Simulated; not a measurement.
# O7Zn2V2, r2SCAN: a self-consistent calculation at fixed positions

Program: an electronic-structure code (development build), plane waves with its own PAW datasets. The cell is strained, with displaced atoms. It was generated, and needn't be a real material.

## Input

Lengths are in Å, energies in eV and positions fractional. Keys for the starting density, mixing and convergence are left out.

```yaml
crystal:
  lattice:
    - [3.4149474, 4.18740909, -0.00797176]
    - [3.42163246, -4.19290042, -0.0200581]
    - [1.57537309, -0.00809381, -4.74136284]
  atoms:
    - { symbol: O, position: [0.40683963, 0.41591273, 0.79060862] }
    - { symbol: O, position: [0.59790818, 0.59375261, 0.2078248] }
    - { symbol: O, position: [0.36395314, 0.06605971, 0.29030795] }
    - { symbol: O, position: [0.94516939, 0.63882215, 0.70461436] }
    - { symbol: O, position: [0.63308004, 0.93135721, 0.71394274] }
    - { symbol: O, position: [0.05644549, 0.37091398, 0.29300311] }
    - { symbol: Zn, position: [0.30971865, 0.6907355, 0.49924639] }
    - { symbol: Zn, position: [0.69521553, 0.32133053, 0.49530421] }
    - { symbol: V, position: [0.21987163, 0.21366872, 0.08760031] }
    - { symbol: V, position: [0.78136214, 0.77597899, 0.90629054] }
    - { symbol: O, position: [8.566e-05, 0.00085837, 0.00597009] }
kpoints:
  mp_grid: { grid: [4, 4, 4], shift: [0.0, 0.0, 0.0] }
magnetization:
  spin_polarized: false
scf:
  occupations: { method: fermi_dirac }
  lower_state_search: "off"
hamiltonian:
  pseudopotentials: { kind: paw }
  xc: r2scan
basis:
  ecutwfc: 500
```

## Result

- Free energy: -16470.3174 eV per cell, -1497.3016 eV per atom (its zero depends on the PAW datasets)
- Energy extrapolated to zero smearing: -16470.3174 eV per cell
- Valence electrons: 92
- k-points at the start of the run: 36
- Spin: not polarised

Electrons near each atom are the smooth valence density's integral over a sphere (radii in Å: O 0.95, Zn 1.40, V 1.40). The spheres may overlap, only waves up to 11 Å⁻¹ are summed, and the values aren't ionic charges.

| Atom | Electrons |
|---|---|
| O 1 | 5.84 |
| O 2 | 5.87 |
| O 3 | 5.88 |
| O 4 | 5.87 |
| O 5 | 5.86 |
| O 6 | 5.78 |
| Zn 7 | 11.33 |
| Zn 8 | 11.30 |
| V 9 | 15.82 |
| V 10 | 15.96 |
| O 11 | 5.91 |

Long-wave Fourier components of the smooth valence density, as the integral over the cell of the density times exp(-iG·r), in electrons:

| h k l | d, Å | Re | Im |
|---|---|---|---|
| 0 1 0 | 5.127 | -5.17 | 0.99 |
| 1 0 0 | 5.124 | -3.60 | 0.10 |
| 0 0 1 | 4.735 | 0.05 | -0.21 |
| 1 -1 0 | 4.190 | 14.6 | -0.90 |
| 0 1 1 | 4.026 | -3.41 | -0.63 |
| 1 0 1 | 4.015 | -3.57 | -0.34 |
| 1 1 0 | 3.240 | -7.04 | -1.44 |
| 1 1 1 | 3.190 | -40.3 | -0.04 |
| 1 -1 -1 | 3.142 | 35.8 | -0.51 |
| 1 -1 1 | 3.133 | 34.0 | 0.54 |
| 1 0 -1 | 3.111 | 23.7 | 0.04 |
| 0 1 -1 | 3.107 | 26.3 | -0.11 |
| 1 -2 0 | 2.566 | 11.5 | 0.18 |
| 2 -1 0 | 2.565 | 9.86 | -0.05 |

This state isn't known to be the ground state.
